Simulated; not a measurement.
# Pd2SiSbLa, PBE: a self-consistent calculation at fixed positions

Program: an electronic-structure code (development build), plane waves with its own PAW datasets. The cell is a crystal's, with a point defect. It was generated, and needn't be a real material.

## Input

Lengths are in Å, energies in eV and positions fractional. Keys for the starting density, mixing and convergence are left out.

```yaml
crystal:
  lattice:
    - [0.012836, 4.505641, 0.014776]
    - [4.45239, 0.012836, -0.009519]
    - [2.243625, 2.242145, -5.152682]
  atoms:
    - { symbol: Pd, position: [0.74145, 0.239543, 0.511842] }
    - { symbol: Pd, position: [0.227148, 0.750191, 0.491866] }
    - { symbol: Si, position: [0.396151, 0.401352, 0.235917] }
    - { symbol: Sb, position: [0.62414, 0.6169, 0.768212] }
    - { symbol: La, position: [0.018536, 0.025743, 0.980605] }
kpoints:
  mp_grid: { grid: [4, 5, 4], shift: [0.0, 0.0, 0.5] }
magnetization:
  spin_polarized: false
scf:
  occupations: { method: fermi_dirac }
  lower_state_search: "off"
hamiltonian:
  pseudopotentials: { kind: paw }
  xc: pbe
basis:
  ecutwfc: 420
```

## Result

- Free energy: -27319.8892 eV per cell, -5463.9778 eV per atom (its zero depends on the PAW datasets)
- Energy extrapolated to zero smearing: -27319.8406 eV per cell
- Valence electrons: 66
- k-points at the start of the run: 40
- Spin: not polarised

Electrons near each atom are the smooth valence density's integral over a sphere (radii in Å: Pd 1.40, Si 1.40, Sb 1.40, La 1.40). The spheres may overlap, only waves up to 11 Å⁻¹ are summed, and the values aren't ionic charges.

| Atom | Electrons |
|---|---|
| Pd 1 | 17.40 |
| Pd 2 | 17.39 |
| Si 3 | 3.41 |
| Sb 4 | 13.48 |
| La 5 | 8.18 |

Long-wave Fourier components of the smooth valence density, as its integral over the cell times exp(-iG·r), in electrons:

| h k l | d, Å | Re | Im |
|---|---|---|---|
| 0 0 1 | 5.155 | -21.7 | 10.8 |
| 1 0 0 | 4.139 | -2.12 | 5.92 |
| 1 0 1 | 4.119 | -6.91 | -5.62 |
| 0 1 1 | 4.094 | -2.66 | -5.94 |
| 0 1 0 | 4.081 | -2.86 | 5.21 |
| 1 1 1 | 3.176 | -9.37 | -4.41 |
| 1 -1 0 | 3.158 | -9.41 | -1.80 |
| 1 0 -1 | 2.741 | 9.08 | 5.05 |
| 0 1 2 | 2.726 | 6.46 | -5.89 |
| 1 0 2 | 2.724 | 11.7 | -5.64 |
| 0 1 -1 | 2.715 | 6.14 | 4.96 |
| 1 1 0 | 2.706 | 24.9 | -5.47 |
| 1 1 2 | 2.702 | 25.5 | 9.42 |
| 1 -1 -1 | 2.702 | 25.1 | -5.92 |

This state isn't known to be the ground state.
